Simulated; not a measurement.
# Hg2H4Cl4, r2SCAN: a self-consistent calculation at fixed positions

Program: an electronic-structure code (development build), plane waves with its own PAW datasets. The cell is a known structure type with other elements put in, at an estimated volume. It was generated, and needn't be a real material.

## Input

Lengths are in Å, energies in eV and positions fractional. Keys for the starting density, mixing and convergence are left out.

```yaml
crystal:
  lattice:
    - [-0.108682, 0.0, 4.095482]
    - [6.816977, 0.0, 0.0]
    - [3.354148, 6.152009, 2.047741]
  atoms:
    - { symbol: Hg, position: [0.84746, 0.84746, 0.30508] }
    - { symbol: Hg, position: [0.15254, 0.15254, 0.69492] }
    - { symbol: H, position: [0.162532, 0.675914, 0.67609] }
    - { symbol: H, position: [0.838622, 0.352004, 0.32391] }
    - { symbol: H, position: [0.832, 0.5, 0.0] }
    - { symbol: Cl, position: [0.489, 0.115, 0.0] }
    - { symbol: Cl, position: [0.2154, 0.5994, 0.5592] }
    - { symbol: Cl, position: [0.7746, 0.1586, 0.4408] }
    - { symbol: H, position: [0.25, 0.666, 0.0] }
    - { symbol: Cl, position: [0.942, 0.687, 0.0] }
kpoints:
  mp_grid: { grid: [5, 3, 3], shift: [0.0, 0.0, 0.5] }
magnetization:
  spin_polarized: false
scf:
  occupations: { method: fermi_dirac, width: 0.1136 }
  lower_state_search: "off"
hamiltonian:
  pseudopotentials: { kind: paw }
  xc: r2scan
basis:
  ecutwfc: 500
```

## Result

- Free energy: -32048.6296 eV per cell, -3204.8630 eV per atom (its zero depends on the PAW datasets)
- Energy extrapolated to zero smearing: -32048.5682 eV per cell
- Valence electrons: 72
- k-points at the start of the run: 23
- Spin: not polarised

Electrons near each atom are the smooth valence density's integral over a sphere (radii in Å: Hg 1.40, H 0.66, Cl 1.28). The spheres may overlap, only waves up to 11 Å⁻¹ are summed, and the values aren't ionic charges.

| Atom | Electrons |
|---|---|
| Hg 1 | 18.69 |
| Hg 2 | 18.69 |
| H 3 | 0.95 |
| H 4 | 0.95 |
| H 5 | 0.71 |
| Cl 6 | 6.20 |
| Cl 7 | 6.55 |
| Cl 8 | 6.55 |
| H 9 | 0.80 |
| Cl 10 | 6.57 |

Long-wave Fourier components of the smooth valence density, as its integral over the cell times exp(-iG·r), in electrons:

| h k l | d, Å | Re | Im |
|---|---|---|---|
| 0 0 1 | 6.152 | -10.2 | 0.00 |
| 0 1 0 | 5.961 | 18.9 | 0.50 |
| 0 1 1 | 5.961 | 18.9 | 0.50 |
| 1 0 0 | 3.886 | 19.4 | 1.24 |
| 1 0 1 | 3.886 | 19.4 | 1.24 |
| 1 -1 0 | 3.552 | 16.8 | -2.10 |
| 0 1 2 | 3.514 | -22.1 | 4.50 |
| 0 1 -1 | 3.514 | -22.1 | 4.50 |
| 1 1 1 | 3.470 | 15.0 | -0.29 |
| 0 2 1 | 3.407 | 27.4 | 0.68 |
| 1 -1 1 | 3.076 | -6.71 | -10.6 |
| 1 -1 -1 | 3.076 | -6.71 | -10.6 |
| 0 0 2 | 3.076 | -6.96 | 0.00 |
| 1 1 0 | 3.022 | -8.53 | 8.94 |

This state isn't known to be the ground state.
